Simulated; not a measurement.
# O12Sb4Ni4, PBE: a self-consistent calculation at fixed positions

Program: an electronic-structure code (development build), plane waves with its own PAW datasets. The cell is a known structure type with other elements put in, at an estimated volume. It was generated, and needn't be a real material.

## Input

Lengths are in Å, energies in eV and positions fractional. Keys for the starting density, mixing and convergence are left out.

```yaml
crystal:
  lattice:
    - [4.96611713, 8.79416528, 0.0]
    - [0.0, 8.79416528, 3.03140045]
    - [4.96611713, 0.0, 3.03140045]
  atoms:
    - { symbol: O, position: [0.23, 0.923, 0.577] }
    - { symbol: O, position: [0.73, 0.423, 0.077] }
    - { symbol: O, position: [0.173, 0.48, 0.02] }
    - { symbol: O, position: [0.673, 0.98, 0.52] }
    - { symbol: O, position: [0.151, 0.849, 0.151] }
    - { symbol: O, position: [0.651, 0.349, 0.651] }
    - { symbol: O, position: [0.099, 0.401, 0.599] }
    - { symbol: O, position: [0.599, 0.901, 0.099] }
    - { symbol: Sb, position: [0.29, 0.71, 0.79] }
    - { symbol: Sb, position: [0.79, 0.21, 0.29] }
    - { symbol: Sb, position: [0.46, 0.04, 0.46] }
    - { symbol: Sb, position: [0.96, 0.54, 0.96] }
    - { symbol: Ni, position: [0.375, 0.875, 0.125] }
    - { symbol: Ni, position: [0.875, 0.375, 0.625] }
    - { symbol: Ni, position: [0.125, 0.625, 0.375] }
    - { symbol: Ni, position: [0.625, 0.125, 0.875] }
    - { symbol: O, position: [0.077, 0.77, 0.73] }
    - { symbol: O, position: [0.577, 0.27, 0.23] }
    - { symbol: O, position: [0.02, 0.327, 0.173] }
    - { symbol: O, position: [0.52, 0.827, 0.673] }
kpoints:
  mp_grid: { grid: [4, 4, 4], shift: [0.5, 0.5, 0.0] }
magnetization:
  spin_polarized: true
scf:
  occupations: { method: cold, width: 0.025 }
hamiltonian:
  pseudopotentials: { kind: paw }
  xc: pbe
basis:
  ecutwfc: 420
```

## Result

- Free energy: -56081.7309 eV per cell, -2804.0865 eV per atom (its zero depends on the PAW datasets)
- Energy extrapolated to zero smearing: -56081.7309 eV per cell
- Valence electrons: 204
- k-points at the start of the run: 15
- Spin: collinear

Electrons near each atom are the smooth valence density's integral over a sphere (radii in Å: O 0.95, Sb 1.40, Ni 1.38). The spheres may overlap, only waves up to 11 Å⁻¹ are summed, and the values aren't ionic charges. The spin moments are the program's own, from other spheres that don't overlap.

| Atom | Electrons | Spin moment, μB |
|---|---|---|
| O 1 | 5.63 | 0.06 |
| O 2 | 5.63 | 0.06 |
| O 3 | 5.63 | 0.06 |
| O 4 | 5.63 | 0.06 |
| O 5 | 5.82 | 0.01 |
| O 6 | 5.82 | 0.01 |
| O 7 | 5.82 | 0.01 |
| O 8 | 5.82 | 0.01 |
| Sb 9 | 14.07 | 0.00 |
| Sb 10 | 14.07 | 0.00 |
| Sb 11 | 14.07 | 0.00 |
| Sb 12 | 14.07 | 0.00 |
| Ni 13 | 16.93 | 1.27 |
| Ni 14 | 16.93 | 1.27 |
| Ni 15 | 16.93 | 1.27 |
| Ni 16 | 16.93 | 1.27 |
| O 17 | 5.63 | 0.06 |
| O 18 | 5.63 | 0.06 |
| O 19 | 5.63 | 0.06 |
| O 20 | 5.63 | 0.06 |

Long-wave Fourier components of the smooth valence density, as its integral over the cell times exp(-iG·r), in electrons:

| h k l | d, Å | Re | Im |
|---|---|---|---|
| 1 0 1 | 4.966 | -14.0 | 0.00 |
| 2 2 0 | 4.397 | -11.3 | 0.00 |
| 0 1 -1 | 4.324 | 0.00 | 17.8 |
| 2 1 1 | 4.324 | 0.00 | -17.8 |
| 1 2 -1 | 3.292 | 77.9 | 0.00 |
| 3 2 1 | 3.292 | 77.9 | 0.00 |
| 0 1 1 | 3.031 | 0.89 | 0.00 |
| 1 1 2 | 2.587 | -93.7 | 0.00 |
| 1 -1 0 | 2.587 | -93.7 | 0.00 |
| 2 3 -1 | 2.524 | 0.00 | 57.7 |
| 4 3 1 | 2.524 | 0.00 | -57.7 |
| 2 1 -1 | 2.496 | -53.0 | 0.00 |
| 2 3 1 | 2.496 | -53.0 | 0.00 |
| 2 0 2 | 2.483 | 29.3 | 0.00 |

This state isn't known to be the ground state.
